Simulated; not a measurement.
# Ba2CaMoO6, a composed functional: a self-consistent calculation at fixed positions

Program: an electronic-structure code (development build), plane waves with its own PAW datasets. The cell is strained, with displaced atoms. It was generated, and needn't be a real material.

## Input

Lengths are in Å, energies in eV and positions fractional. Keys for the starting density, mixing and convergence are left out.

```yaml
crystal:
  lattice:
    - [-0.071994, 4.293152, 4.289151]
    - [4.063521, 0.005734, 4.211423]
    - [4.157311, 4.309214, -0.088056]
  atoms:
    - { symbol: Ba, position: [0.240053, 0.239193, 0.251252] }
    - { symbol: Ba, position: [0.75643, 0.754182, 0.746704] }
    - { symbol: Ca, position: [0.99262, 0.994471, 0.006311] }
    - { symbol: Mo, position: [0.508306, 0.50938, 0.481346] }
    - { symbol: O, position: [0.726601, 0.285143, 0.296769] }
    - { symbol: O, position: [0.270653, 0.733627, 0.267126] }
    - { symbol: O, position: [0.285646, 0.721727, 0.72153] }
    - { symbol: O, position: [0.739054, 0.270906, 0.710742] }
    - { symbol: O, position: [0.26106, 0.278337, 0.73954] }
    - { symbol: O, position: [0.701699, 0.741521, 0.274103] }
kpoints:
  mp_grid: { grid: [4, 4, 4], shift: [0.0, 0.0, 0.5] }
magnetization:
  spin_polarized: false
scf:
  occupations: { method: gaussian, width: 0.1011 }
  lower_state_search: "off"
hamiltonian:
  pseudopotentials: { kind: paw }
  xc: { exchange: rpbe, correlation: pbe }
basis:
  ecutwfc: 420
```

## Result

- Free energy: -22128.3090 eV per cell, -2212.8309 eV per atom (its zero depends on the PAW datasets)
- Energy extrapolated to zero smearing: -22128.3090 eV per cell
- Valence electrons: 80
- k-points at the start of the run: 32
- Spin: not polarised

Electrons near each atom are the smooth valence density's integral over a sphere (radii in Å: Ba 1.40, Ca 1.40, Mo 1.40, O 0.95). The spheres may overlap, only waves up to 11 Å⁻¹ are summed, and the values aren't ionic charges.

| Atom | Electrons |
|---|---|
| Ba 1 | 7.36 |
| Ba 2 | 7.35 |
| Ca 3 | 8.66 |
| Mo 4 | 14.30 |
| O 5 | 5.88 |
| O 6 | 5.71 |
| O 7 | 5.74 |
| O 8 | 5.69 |
| O 9 | 5.65 |
| O 10 | 5.78 |

Long-wave Fourier components of the smooth valence density, as its integral over the cell times exp(-iG·r), in electrons:

| h k l | d, Å | Re | Im |
|---|---|---|---|
| 0 0 1 | 4.978 | -8.83 | -1.29 |
| 1 0 0 | 4.953 | -7.47 | 0.62 |
| 1 1 1 | 4.840 | -10.5 | 0.49 |
| 0 1 0 | 4.831 | -7.03 | 1.01 |
| 1 0 1 | 4.298 | 16.8 | -0.14 |
| 1 1 0 | 4.292 | 17.0 | -2.58 |
| 0 1 1 | 4.144 | 17.5 | 0.45 |
| 1 0 -1 | 3.041 | 12.3 | -3.25 |
| 0 1 -1 | 3.041 | 11.6 | 0.44 |
| 2 1 1 | 3.034 | 11.8 | -1.99 |
| 1 1 2 | 2.991 | 12.5 | 1.55 |
| 1 -1 0 | 2.976 | 11.5 | 1.97 |
| 1 2 1 | 2.924 | 11.8 | 2.07 |
| 1 1 -1 | 2.612 | -0.82 | 2.63 |

This state isn't known to be the ground state.
